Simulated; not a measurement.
# Er4O4Se2, r2SCAN: a self-consistent calculation at fixed positions

Program: an electronic-structure code (development build), plane waves with its own PAW datasets. The cell is a known structure type with other elements put in, at an estimated volume. It was generated, and needn't be a real material.

## Input

Lengths are in Å, energies in eV and positions fractional. Keys for the starting density, mixing and convergence are left out.

```yaml
crystal:
  lattice:
    - [1.896721, 3.285218, 0.0]
    - [5.690163, -3.285218, 0.0]
    - [0.0, 0.0, 6.562403]
  atoms:
    - { symbol: Er, position: [0.499995, 0.833335, 0.2783], spin: 3.0 }
    - { symbol: Er, position: [0.999995, 0.333335, 0.2783], spin: 3.0 }
    - { symbol: Er, position: [0.499995, 0.166665, 0.7217], spin: -3.0 }
    - { symbol: Er, position: [0.999995, 0.666665, 0.7217], spin: 3.0 }
    - { symbol: O, position: [0.499995, 0.833335, 0.642] }
    - { symbol: O, position: [0.999995, 0.333335, 0.642] }
    - { symbol: O, position: [0.499995, 0.166665, 0.358] }
    - { symbol: O, position: [0.999995, 0.666665, 0.358] }
    - { symbol: Se, position: [0.0, 0.0, 0.0] }
    - { symbol: Se, position: [0.5, 0.5, 0.0] }
kpoints:
  mp_grid: { grid: [5, 3, 3], shift: [0.0, 0.0, 0.5] }
magnetization:
  spin_polarized: true
scf:
  occupations: { method: methfessel_paxton, width: 0.193 }
hamiltonian:
  pseudopotentials: { kind: paw }
  xc: r2scan
basis:
  ecutwfc: 500
```

## Result

- Free energy: -61651.7881 eV per cell, -6165.1788 eV per atom (its zero depends on the PAW datasets)
- Energy extrapolated to zero smearing: -61651.7881 eV per cell
- Valence electrons: 144
- k-points at the start of the run: 23 (the crystal's symmetry wasn't imposed)
- Spin: collinear
- Total spin moment of the cell: about 6.0 μB

Electrons near each atom are the smooth valence density's integral over a sphere (radii in Å: Er 1.40, O 0.95, Se 1.40). The spheres may overlap, only waves up to 11 Å⁻¹ are summed, and the values aren't ionic charges. The spin moments are the program's own, from other spheres that don't overlap.

| Atom | Electrons | Spin moment, μB |
|---|---|---|
| Er 1 | 19.91 | 2.95 |
| Er 2 | 19.91 | 2.95 |
| Er 3 | 19.91 | -2.95 |
| Er 4 | 19.91 | 2.95 |
| O 5 | 5.76 | 0.00 |
| O 6 | 5.76 | 0.00 |
| O 7 | 5.76 | 0.00 |
| O 8 | 5.76 | 0.00 |
| Se 9 | 15.35 | 0.00 |
| Se 10 | 15.36 | 0.01 |

Long-wave Fourier components of the smooth valence density, as its integral over the cell times exp(-iG·r), in electrons:

| h k l | d, Å | Re | Im |
|---|---|---|---|
| 0 0 1 | 6.562 | 1.16 | 0.00 |
| 1 -1 0 | 3.285 | -17.0 | 0.00 |
| 1 1 0 | 3.285 | -17.0 | 0.00 |
| 0 2 0 | 3.285 | -17.0 | 0.00 |
| 0 0 2 | 3.281 | -37.8 | 0.00 |
| 1 -1 1 | 2.938 | 68.6 | 0.00 |
| 1 -1 -1 | 2.938 | -3.68 | 0.00 |
| 0 2 1 | 2.938 | 68.6 | 0.00 |
| 0 2 -1 | 2.938 | -3.69 | -0.01 |
| 1 1 1 | 2.938 | -3.68 | 0.00 |
| 1 1 -1 | 2.938 | 68.6 | 0.00 |
| 1 -1 2 | 2.322 | 39.8 | 0.00 |
| 1 -1 -2 | 2.322 | 43.4 | 0.00 |
| 0 2 2 | 2.322 | 39.8 | 0.00 |

This state isn't known to be the ground state. An open f shell has many self-consistent states, and a run often ends in a higher one.
